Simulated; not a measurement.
# Fe2Ti4O8, revPBE: a self-consistent calculation at fixed positions

Program: an electronic-structure code (development build), plane waves with its own PAW datasets. The cell is a known structure type with other elements put in, at an estimated volume. It was generated, and needn't be a real material.

## Input

Lengths are in Å, energies in eV and positions fractional. Keys for the starting density, mixing and convergence are left out.

```yaml
crystal:
  lattice:
    - [0.0, 4.3253341, 4.3253341]
    - [4.3253341, 0.0, 4.3253341]
    - [4.3253341, 4.3253341, 0.0]
  atoms:
    - { symbol: Fe, position: [0.0, 0.0, 0.0] }
    - { symbol: Fe, position: [0.25, 0.25, 0.25] }
    - { symbol: Ti, position: [0.625, 0.625, 0.625] }
    - { symbol: Ti, position: [0.125, 0.625, 0.625] }
    - { symbol: Ti, position: [0.625, 0.625, 0.125] }
    - { symbol: Ti, position: [0.625, 0.125, 0.625] }
    - { symbol: O, position: [0.386, 0.386, 0.386] }
    - { symbol: O, position: [0.408, 0.864, 0.864] }
    - { symbol: O, position: [0.386, 0.386, 0.842] }
    - { symbol: O, position: [0.864, 0.408, 0.864] }
    - { symbol: O, position: [0.842, 0.386, 0.386] }
    - { symbol: O, position: [0.864, 0.864, 0.864] }
    - { symbol: O, position: [0.386, 0.842, 0.386] }
    - { symbol: O, position: [0.864, 0.864, 0.408] }
kpoints:
  mp_grid: { grid: [4, 4, 4], shift: [0.0, 0.0, 0.0] }
magnetization:
  spin_polarized: false
scf:
  occupations: { method: tetrahedron }
  lower_state_search: "off"
hamiltonian:
  pseudopotentials: { kind: paw }
  xc: revpbe
basis:
  ecutwfc: 420
```

## Result

- Free energy: -23537.5253 eV per cell, -1681.2518 eV per atom (its zero depends on the PAW datasets)
- Valence electrons: 128
- k-points at the start of the run: 8
- Spin: not polarised

Electrons near each atom are the smooth valence density's integral over a sphere (radii in Å: Fe 1.40, Ti 1.40, O 0.95). The spheres may overlap, only waves up to 11 Å⁻¹ are summed, and the values aren't ionic charges.

| Atom | Electrons |
|---|---|
| Fe 1 | 15.59 |
| Fe 2 | 15.59 |
| Ti 3 | 11.37 |
| Ti 4 | 11.37 |
| Ti 5 | 11.37 |
| Ti 6 | 11.37 |
| O 7 | 5.71 |
| O 8 | 5.71 |
| O 9 | 5.71 |
| O 10 | 5.71 |
| O 11 | 5.71 |
| O 12 | 5.71 |
| O 13 | 5.71 |
| O 14 | 5.71 |

Long-wave Fourier components of the smooth valence density, as its integral over the cell times exp(-iG·r), in electrons:

| h k l | d, Å | Re | Im |
|---|---|---|---|
| 0 0 1 | 4.995 | -2.90 | 2.90 |
| 0 1 0 | 4.995 | -2.90 | 2.90 |
| 1 0 0 | 4.995 | -2.90 | 2.90 |
| 1 1 1 | 4.995 | -2.90 | -2.90 |
| 0 1 -1 | 3.058 | 23.8 | 0.00 |
| 1 0 -1 | 3.058 | 23.8 | 0.00 |
| 1 1 2 | 3.058 | 23.8 | 0.00 |
| 1 2 1 | 3.058 | 23.8 | 0.00 |
| 1 -1 0 | 3.058 | 23.8 | 0.00 |
| 2 1 1 | 3.058 | 23.8 | 0.00 |
| 0 1 2 | 2.608 | 18.8 | 18.8 |
| 0 2 1 | 2.608 | 18.8 | 18.8 |
| 1 0 2 | 2.608 | 18.8 | 18.8 |
| 1 2 2 | 2.608 | 18.8 | -18.8 |

This state isn't known to be the ground state.
